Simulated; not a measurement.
# CdTlS2Os2P4, a composed functional: a self-consistent calculation at fixed positions

Program: an electronic-structure code (development build), plane waves with its own PAW datasets. The cell is a stack of two films. It was generated, and needn't be a real material.

## Input

Lengths are in Å, energies in eV and positions fractional. Keys for the starting density, mixing and convergence are left out.

```yaml
crystal:
  lattice:
    - [3.377037, -0.044088, -0.026821]
    - [0.085385, -6.088676, -0.053253]
    - [-0.067936, 0.069648, 8.425227]
  atoms:
    - { symbol: Cd, position: [0.618901, 0.024419, 0.218549] }
    - { symbol: Tl, position: [0.597112, 0.577618, 0.229216] }
    - { symbol: S, position: [0.126229, 0.260399, 0.390547] }
    - { symbol: S, position: [0.141622, 0.821713, 0.076765] }
    - { symbol: Os, position: [0.335071, 0.886354, 0.60191] }
    - { symbol: Os, position: [0.893744, 0.33975, 0.859479] }
    - { symbol: P, position: [0.446021, 0.223686, 0.681679] }
    - { symbol: P, position: [0.378058, 0.449034, 0.511451] }
    - { symbol: P, position: [0.970989, 0.004502, 0.932324] }
    - { symbol: P, position: [0.879816, 0.694073, 0.763923] }
kpoints:
  mp_grid: { grid: [5, 3, 2], shift: [0.5, 0.0, 0.5] }
magnetization:
  spin_polarized: false
scf:
  occupations: { method: fermi_dirac }
  lower_state_search: "off"
hamiltonian:
  pseudopotentials: { kind: paw }
  xc: { exchange: rpbe, correlation: pbe }
basis:
  ecutwfc: 420
```

## Result

- Free energy: -47353.9315 eV per cell, -4735.3932 eV per atom (its zero depends on the PAW datasets)
- Energy extrapolated to zero smearing: -47353.8519 eV per cell
- Valence electrons: 97
- k-points at the start of the run: 15
- Spin: not polarised

Electrons near each atom are the smooth valence density's integral over a sphere (radii in Å: Cd 1.40, Tl 1.40, S 1.32, Os 1.40, P 1.39). The spheres may overlap, only waves up to 11 Å⁻¹ are summed, and the values aren't ionic charges.

| Atom | Electrons |
|---|---|
| Cd 1 | 19.01 |
| Tl 2 | 11.49 |
| S 3 | 5.98 |
| S 4 | 6.22 |
| Os 5 | 14.84 |
| Os 6 | 15.20 |
| P 7 | 5.61 |
| P 8 | 5.74 |
| P 9 | 5.83 |
| P 10 | 4.82 |

Long-wave Fourier components of the smooth valence density, as its integral over the cell times exp(-iG·r), in electrons:

| h k l | d, Å | Re | Im |
|---|---|---|---|
| 0 0 1 | 8.424 | 1.51 | -5.27 |
| 0 1 0 | 6.086 | 12.4 | -2.30 |
| 0 1 -1 | 4.973 | -6.58 | 3.33 |
| 0 1 1 | 4.895 | 2.40 | -11.3 |
| 0 0 2 | 4.212 | -19.6 | -7.53 |
| 0 1 -2 | 3.491 | -21.4 | 18.3 |
| 0 1 2 | 3.437 | 15.7 | -14.6 |
| 1 0 0 | 3.376 | -9.99 | 6.88 |
| 1 0 -1 | 3.151 | -0.63 | -2.70 |
| 1 0 1 | 3.117 | 20.4 | 31.2 |
| 0 2 0 | 3.043 | 9.98 | 9.33 |
| 1 1 0 | 2.986 | -1.92 | -10.5 |
| 1 -1 0 | 2.919 | -16.2 | 4.23 |
| 0 2 -1 | 2.877 | 18.7 | 14.7 |

This state isn't known to be the ground state.
